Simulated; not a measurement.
# Cr2O2Br2, PBE: a self-consistent calculation at fixed positions

Program: an electronic-structure code (development build), plane waves with its own PAW datasets. The cell matches entry 1534386 of the Crystallography Open Database, at 1.040 times its volume per atom.

## Input

Lengths are in Å, energies in eV and positions fractional. Keys for the starting density, mixing and convergence are left out.

```yaml
crystal:
  lattice:
    - [3.914522, 0.0, 0.0]
    - [0.0, 3.275106, 0.0]
    - [0.0, 0.0, 8.4715]
  atoms:
    - { symbol: Cr, position: [0.25, 0.25, 0.102] }
    - { symbol: Cr, position: [0.75, 0.75, 0.898] }
    - { symbol: O, position: [0.25, 0.75, 0.965] }
    - { symbol: O, position: [0.75, 0.25, 0.035] }
    - { symbol: Br, position: [0.25, 0.75, 0.32] }
    - { symbol: Br, position: [0.75, 0.25, 0.68] }
kpoints:
  mp_grid: { grid: [5, 6, 2], shift: [0.0, 0.5, 0.0] }
magnetization:
  spin_polarized: false
scf:
  occupations: { method: gaussian, width: 0.0819 }
  lower_state_search: "off"
hamiltonian:
  pseudopotentials: { kind: paw }
  xc: pbe
basis:
  ecutwfc: 420
```

## Result

- Free energy: -13457.0292 eV per cell, -2242.8382 eV per atom (its zero depends on the PAW datasets)
- Energy extrapolated to zero smearing: -13456.9951 eV per cell
- Valence electrons: 54
- k-points at the start of the run: 18
- Spin: not polarised

Electrons near each atom are the smooth valence density's integral over a sphere (radii in Å: Cr 1.40, O 0.95, Br 1.40). The spheres may overlap, only waves up to 11 Å⁻¹ are summed, and the values aren't ionic charges.

| Atom | Electrons |
|---|---|
| Cr 1 | 13.72 |
| Cr 2 | 13.72 |
| O 3 | 5.69 |
| O 4 | 5.69 |
| Br 5 | 6.12 |
| Br 6 | 6.12 |

Long-wave Fourier components of the smooth valence density, as its integral over the cell times exp(-iG·r), in electrons:

| h k l | d, Å | Re | Im |
|---|---|---|---|
| 0 0 1 | 8.472 | 27.0 | 0.00 |
| 0 0 2 | 4.236 | 9.88 | 0.00 |
| 1 0 1 | 3.554 | -16.8 | 0.00 |
| 1 0 -1 | 3.554 | 16.8 | 0.00 |
| 0 1 1 | 3.055 | -7.85 | 0.00 |
| 0 1 -1 | 3.055 | 7.85 | 0.00 |
| 1 0 2 | 2.875 | -9.75 | 0.00 |
| 1 0 -2 | 2.875 | 9.75 | 0.00 |
| 0 0 3 | 2.824 | 5.45 | 0.00 |
| 0 1 2 | 2.591 | -22.6 | 0.00 |
| 0 1 -2 | 2.591 | 22.6 | 0.00 |
| 1 1 0 | 2.512 | -4.85 | 0.00 |
| 1 -1 0 | 2.512 | 4.85 | 0.00 |
| 1 1 1 | 2.408 | -6.81 | 0.00 |

This state isn't known to be the ground state.
